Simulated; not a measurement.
# Y2Li2F8, PBE: a self-consistent calculation at fixed positions

Program: an electronic-structure code (development build), plane waves with its own PAW datasets. The cell matches entry 1542247 of the Crystallography Open Database, at 1.031 times its volume per atom.

## Input

Lengths are in Å, energies in eV and positions fractional. Keys for the starting density, mixing and convergence are left out.

```yaml
crystal:
  lattice:
    - [0.0, 5.313928, 0.0]
    - [5.313928, 0.0, 0.0]
    - [2.656964, 2.656964, -5.526081]
  atoms:
    - { symbol: "Y", position: [0.5, 0.5, 0.0] }
    - { symbol: "Y", position: [0.25, 0.75, 0.5] }
    - { symbol: Li, position: [0.0, 0.0, 0.0] }
    - { symbol: Li, position: [0.75, 0.25, 0.5] }
    - { symbol: F, position: [0.225, 0.325, 0.85] }
    - { symbol: F, position: [0.075, 0.175, 0.35] }
    - { symbol: F, position: [0.925, 0.825, 0.85] }
    - { symbol: F, position: [0.575, 0.475, 0.35] }
    - { symbol: F, position: [0.525, 0.925, 0.65] }
    - { symbol: F, position: [0.675, 0.075, 0.15] }
    - { symbol: F, position: [0.825, 0.425, 0.65] }
    - { symbol: F, position: [0.175, 0.775, 0.15] }
kpoints:
  mp_grid: { grid: [4, 4, 3], shift: [0.0, 0.0, 0.5] }
magnetization:
  spin_polarized: false
scf:
  occupations: { method: fermi_dirac }
  lower_state_search: "off"
hamiltonian:
  pseudopotentials: { kind: paw }
  xc: pbe
basis:
  ecutwfc: 420
```

## Result

- Free energy: -14594.4441 eV per cell, -1216.2037 eV per atom (its zero depends on the PAW datasets)
- Energy extrapolated to zero smearing: -14594.4441 eV per cell
- Valence electrons: 84
- k-points at the start of the run: 26
- Spin: not polarised

Electrons near each atom are the smooth valence density's integral over a sphere (radii in Å: Y 1.40, Li 1.40, F 0.96). The spheres may overlap, only waves up to 11 Å⁻¹ are summed, and the values aren't ionic charges.

| Atom | Electrons |
|---|---|
| Y 1 | 8.56 |
| Y 2 | 8.56 |
| Li 3 | 5.21 |
| Li 4 | 5.21 |
| F 5 | 6.71 |
| F 6 | 6.71 |
| F 7 | 6.71 |
| F 8 | 6.71 |
| F 9 | 6.71 |
| F 10 | 6.71 |
| F 11 | 6.71 |
| F 12 | 6.71 |

Long-wave Fourier components of the smooth valence density, as its integral over the cell times exp(-iG·r), in electrons:

| h k l | d, Å | Re | Im |
|---|---|---|---|
| 0 1 0 | 4.789 | -1.88 | 1.88 |
| 0 1 1 | 4.789 | -1.88 | -1.88 |
| 1 0 0 | 4.789 | -1.88 | -1.88 |
| 1 0 1 | 4.789 | -1.88 | 1.88 |
| 1 1 0 | 3.107 | 14.5 | 0.00 |
| 1 1 2 | 3.107 | 14.5 | 0.00 |
| 1 -1 1 | 3.107 | 14.5 | 0.00 |
| 1 -1 -1 | 3.107 | 14.5 | 0.00 |
| 0 1 2 | 3.028 | 4.13 | -4.13 |
| 0 1 -1 | 3.028 | 4.13 | 4.13 |
| 1 0 2 | 3.028 | 4.13 | 4.13 |
| 1 0 -1 | 3.028 | 4.13 | -4.13 |
| 0 0 2 | 2.763 | -0.03 | 0.00 |
| 0 2 1 | 2.657 | -14.4 | 0.00 |

This state isn't known to be the ground state.
